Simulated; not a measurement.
# BeK4As2, r2SCAN: a self-consistent calculation at fixed positions

Program: an electronic-structure code (development build), plane waves with its own PAW datasets. The cell is strained, with displaced atoms. It was generated, and needn't be a real material.

## Input

Lengths are in Å, energies in eV and positions fractional. Keys for the starting density, mixing and convergence are left out.

```yaml
crystal:
  lattice:
    - [2.884722, 4.862258, 0.000129]
    - [-2.807888, 4.817898, 0.053358]
    - [-0.106194, -3.179965, 8.409205]
  atoms:
    - { symbol: Be, position: [0.992604, 0.005206, 0.991461] }
    - { symbol: K, position: [0.369505, 0.38163, 0.12695] }
    - { symbol: K, position: [0.619672, 0.644484, 0.868024] }
    - { symbol: As, position: [0.088133, 0.070778, 0.234588] }
    - { symbol: As, position: [0.933205, 0.887025, 0.744468] }
    - { symbol: K, position: [0.205376, 0.204275, 0.607096] }
    - { symbol: K, position: [0.792113, 0.802424, 0.389444] }
kpoints:
  mp_grid: { grid: [4, 4, 2], shift: [0.0, 0.5, 0.5] }
magnetization:
  spin_polarized: false
scf:
  occupations: { method: fermi_dirac, width: 0.1083 }
  lower_state_search: "off"
hamiltonian:
  pseudopotentials: { kind: paw }
  xc: r2scan
basis:
  ecutwfc: 500
```

## Result

- Free energy: -15996.1692 eV per cell, -2285.1670 eV per atom (its zero depends on the PAW datasets)
- Energy extrapolated to zero smearing: -15996.1691 eV per cell
- Valence electrons: 68
- k-points at the start of the run: 16
- Spin: not polarised

Electrons near each atom are the smooth valence density's integral over a sphere (radii in Å: Be 1.31, K 1.40, As 1.40). The spheres may overlap, only waves up to 11 Å⁻¹ are summed, and the values aren't ionic charges.

| Atom | Electrons |
|---|---|
| Be 1 | 2.06 |
| K 2 | 7.84 |
| K 3 | 7.84 |
| As 4 | 14.16 |
| As 5 | 14.15 |
| K 6 | 7.85 |
| K 7 | 7.85 |

Long-wave Fourier components of the smooth valence density, as its integral over the cell times exp(-iG·r), in electrons:

| h k l | d, Å | Re | Im |
|---|---|---|---|
| 0 0 1 | 8.425 | 1.18 | 0.20 |
| 1 0 0 | 4.839 | 18.1 | -1.77 |
| 0 1 0 | 4.804 | 17.6 | 3.50 |
| 1 1 -1 | 4.743 | 18.0 | 0.49 |
| 1 0 -1 | 4.618 | 3.06 | -1.64 |
| 1 1 0 | 4.537 | 1.71 | 0.99 |
| 0 1 -1 | 4.513 | 5.29 | 1.14 |
| 0 0 2 | 4.213 | -21.6 | -3.12 |
| 0 1 1 | 3.900 | -18.9 | -1.62 |
| 1 0 1 | 3.872 | -16.8 | -0.43 |
| 1 1 -2 | 3.821 | -16.7 | 1.39 |
| 1 0 -2 | 3.553 | 2.07 | 3.57 |
| 1 1 1 | 3.516 | 1.12 | -2.73 |
| 0 1 -2 | 3.470 | 2.94 | -1.55 |

This state isn't known to be the ground state.
